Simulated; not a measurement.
# Zn2S4, PBE: a self-consistent calculation at fixed positions

Program: an electronic-structure code (development build), plane waves with its own PAW datasets. The cell is a known structure type with other elements put in, then strained and with its atoms displaced. It was generated, and needn't be a real material.

## Input

Lengths are in Å, energies in eV and positions fractional. Keys for the starting density, mixing and convergence are left out.

```yaml
crystal:
  lattice:
    - [1.925633, 2.894264, -0.057457]
    - [1.889256, -2.869487, -0.064713]
    - [0.328809, -0.013302, -10.499303]
  atoms:
    - { symbol: Zn, position: [0.373812, 0.654451, 0.008826] }
    - { symbol: Zn, position: [0.740948, 0.376826, 0.483694] }
    - { symbol: S, position: [0.080408, 0.957205, 0.867358] }
    - { symbol: S, position: [0.914119, 0.061624, 0.367912] }
    - { symbol: S, position: [0.450159, 0.63473, 0.636442] }
    - { symbol: S, position: [0.617017, 0.448764, 0.129373] }
kpoints:
  mp_grid: { grid: [6, 6, 2], shift: [0.5, 0.5, 0.0] }
magnetization:
  spin_polarized: false
scf:
  occupations: { method: cold, width: 0.0137 }
  lower_state_search: "off"
hamiltonian:
  pseudopotentials: { kind: paw }
  xc: pbe
basis:
  ecutwfc: 420
```

## Result

- Free energy: -10242.2607 eV per cell, -1707.0435 eV per atom (its zero depends on the PAW datasets)
- Energy extrapolated to zero smearing: -10242.2607 eV per cell
- Valence electrons: 48
- k-points at the start of the run: 36
- Spin: not polarised

Electrons near each atom are the smooth valence density's integral over a sphere (radii in Å: Zn 1.40, S 1.32). The spheres may overlap, only waves up to 11 Å⁻¹ are summed, and the values aren't ionic charges.

| Atom | Electrons |
|---|---|
| Zn 1 | 12.02 |
| Zn 2 | 11.90 |
| S 3 | 5.08 |
| S 4 | 5.49 |
| S 5 | 5.03 |
| S 6 | 5.57 |

Long-wave Fourier components of the smooth valence density, as the integral over the cell of the density times exp(-iG·r), in electrons:

| h k l | d, Å | Re | Im |
|---|---|---|---|
| 0 0 1 | 10.483 | 0.21 | -1.65 |
| 0 0 2 | 5.242 | 18.7 | 0.98 |
| 0 0 3 | 3.494 | 0.53 | -4.68 |
| 1 0 0 | 3.197 | -6.45 | 3.68 |
| 0 1 0 | 3.159 | -10.2 | 1.94 |
| 1 0 1 | 3.103 | -0.77 | -14.6 |
| 0 1 1 | 3.071 | -2.95 | 13.6 |
| 1 0 -1 | 3.015 | -9.44 | -14.3 |
| 0 1 -1 | 2.980 | 4.07 | 10.6 |
| 1 -1 0 | 2.882 | -1.65 | 2.25 |
| 1 0 2 | 2.794 | -7.55 | 10.4 |
| 1 -1 -1 | 2.781 | 4.72 | 8.25 |
| 1 -1 1 | 2.776 | 3.47 | 9.57 |
| 0 1 2 | 2.773 | -7.09 | 7.95 |

This state isn't known to be the ground state.
